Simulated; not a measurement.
# Si2CaCu2, PBE: a self-consistent calculation at fixed positions

Program: an electronic-structure code (development build), plane waves with its own PAW datasets. The cell matches entry 7222657 of the Crystallography Open Database, at 1.003 times its volume per atom.

## Input

Lengths are in Å, energies in eV and positions fractional. Keys for the starting density, mixing and convergence are left out.

```yaml
crystal:
  lattice:
    - [0.0, 4.04441, 0.0]
    - [4.04441, 0.0, 0.0]
    - [2.022205, 2.022205, -5.005458]
  atoms:
    - { symbol: Si, position: [0.384, 0.384, 0.232] }
    - { symbol: Si, position: [0.616, 0.616, 0.768] }
    - { symbol: Ca, position: [0.0, 0.0, 0.0] }
    - { symbol: Cu, position: [0.75, 0.25, 0.5] }
    - { symbol: Cu, position: [0.25, 0.75, 0.5] }
kpoints:
  mp_grid: { grid: [5, 5, 4], shift: [0.5, 0.5, 0.0] }
magnetization:
  spin_polarized: false
scf:
  occupations: { method: fermi_dirac }
  lower_state_search: "off"
hamiltonian:
  pseudopotentials: { kind: paw }
  xc: pbe
basis:
  ecutwfc: 420
```

## Result

- Free energy: -16340.9103 eV per cell, -3268.1821 eV per atom (its zero depends on the PAW datasets)
- Energy extrapolated to zero smearing: -16340.8839 eV per cell
- Valence electrons: 56
- k-points at the start of the run: 33
- Spin: not polarised

Electrons near each atom are the smooth valence density's integral over a sphere (radii in Å: Si 1.40, Ca 1.40, Cu 1.40). The spheres may overlap, only waves up to 11 Å⁻¹ are summed, and the values aren't ionic charges.

| Atom | Electrons |
|---|---|
| Si 1 | 3.52 |
| Si 2 | 3.52 |
| Ca 3 | 8.51 |
| Cu 4 | 18.66 |
| Cu 5 | 18.66 |

Long-wave Fourier components of the smooth valence density, as its integral over the cell times exp(-iG·r), in electrons:

| h k l | d, Å | Re | Im |
|---|---|---|---|
| 0 0 1 | 5.005 | -25.8 | 0.00 |
| 0 1 0 | 3.750 | 3.96 | 0.00 |
| 0 1 1 | 3.750 | 3.97 | 0.00 |
| 1 0 0 | 3.750 | 3.96 | 0.00 |
| 1 0 1 | 3.750 | 3.97 | 0.00 |
| 1 1 1 | 2.860 | -21.2 | 0.00 |
| 1 -1 0 | 2.860 | -21.2 | 0.00 |
| 0 1 2 | 2.574 | 5.54 | 0.00 |
| 0 1 -1 | 2.574 | 5.55 | 0.00 |
| 1 0 2 | 2.574 | 5.54 | 0.00 |
| 1 0 -1 | 2.574 | 5.55 | 0.00 |
| 0 0 2 | 2.503 | 30.1 | 0.00 |
| 1 1 0 | 2.483 | 31.1 | 0.00 |
| 1 1 2 | 2.483 | 31.1 | 0.00 |

This state isn't known to be the ground state.
